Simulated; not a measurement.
# IrO6Sr2Tm, PBE: a self-consistent calculation at fixed positions

Program: an electronic-structure code (development build), plane waves with its own PAW datasets. The cell is a known structure type with other elements put in, then strained and with its atoms displaced. It was generated, and needn't be a real material.

## Input

Lengths are in Å, energies in eV and positions fractional. Keys for the starting density, mixing and convergence are left out.

```yaml
crystal:
  lattice:
    - [-0.010936, 4.153554, 4.175716]
    - [4.119181, -0.032757, 4.197537]
    - [4.120379, 4.176574, -0.033956]
  atoms:
    - { symbol: Ir, position: [0.964823, 0.028286, 0.030861] }
    - { symbol: O, position: [0.740019, 0.271377, 0.220268] }
    - { symbol: O, position: [0.274007, 0.752346, 0.232736] }
    - { symbol: O, position: [0.24184, 0.726735, 0.774487] }
    - { symbol: O, position: [0.73287, 0.272356, 0.733899] }
    - { symbol: O, position: [0.218205, 0.250117, 0.759723] }
    - { symbol: O, position: [0.744804, 0.754796, 0.247114] }
    - { symbol: Sr, position: [0.249671, 0.292418, 0.226834] }
    - { symbol: Sr, position: [0.750592, 0.750188, 0.722058] }
    - { symbol: Tm, position: [0.479581, 0.511955, 0.515758] }
kpoints:
  mp_grid: { grid: [4, 4, 4], shift: [0.5, 0.0, 0.0] }
magnetization:
  spin_polarized: false
scf:
  occupations: { method: fermi_dirac }
  lower_state_search: "off"
hamiltonian:
  pseudopotentials: { kind: paw }
  xc: pbe
basis:
  ecutwfc: 420
```

## Result

- Free energy: -35344.6731 eV per cell, -3534.4673 eV per atom (its zero depends on the PAW datasets)
- Energy extrapolated to zero smearing: -35344.4227 eV per cell
- Valence electrons: 96
- k-points at the start of the run: 32
- Spin: not polarised

Electrons near each atom are the smooth valence density's integral over a sphere (radii in Å: Ir 1.40, O 0.95, Sr 1.40, Tm 1.40). The spheres may overlap, only waves up to 11 Å⁻¹ are summed, and the values aren't ionic charges.

| Atom | Electrons |
|---|---|
| Ir 1 | 16.25 |
| O 2 | 5.77 |
| O 3 | 5.62 |
| O 4 | 5.66 |
| O 5 | 5.64 |
| O 6 | 5.64 |
| O 7 | 5.63 |
| Sr 8 | 7.95 |
| Sr 9 | 7.94 |
| Tm 10 | 21.72 |

Long-wave Fourier components of the smooth valence density, as its integral over the cell times exp(-iG·r), in electrons:

| h k l | d, Å | Re | Im |
|---|---|---|---|
| 0 0 1 | 4.837 | -3.96 | -0.59 |
| 0 1 0 | 4.835 | -10.0 | -0.52 |
| 1 0 0 | 4.802 | -6.63 | 0.50 |
| 1 1 1 | 4.785 | -3.73 | -0.86 |
| 1 1 0 | 4.203 | 28.8 | 1.80 |
| 1 0 1 | 4.181 | 28.6 | -0.28 |
| 0 1 1 | 4.125 | 27.7 | -8.32 |
| 0 1 -1 | 2.984 | 24.8 | -0.61 |
| 1 0 -1 | 2.949 | 24.0 | 3.22 |
| 2 1 1 | 2.945 | 25.4 | 1.82 |
| 1 -1 0 | 2.940 | 24.2 | 8.28 |
| 1 2 1 | 2.940 | 24.2 | -7.86 |
| 1 1 2 | 2.933 | 24.3 | -5.13 |
| 1 1 -1 | 2.540 | -5.04 | -0.10 |

This state isn't known to be the ground state.
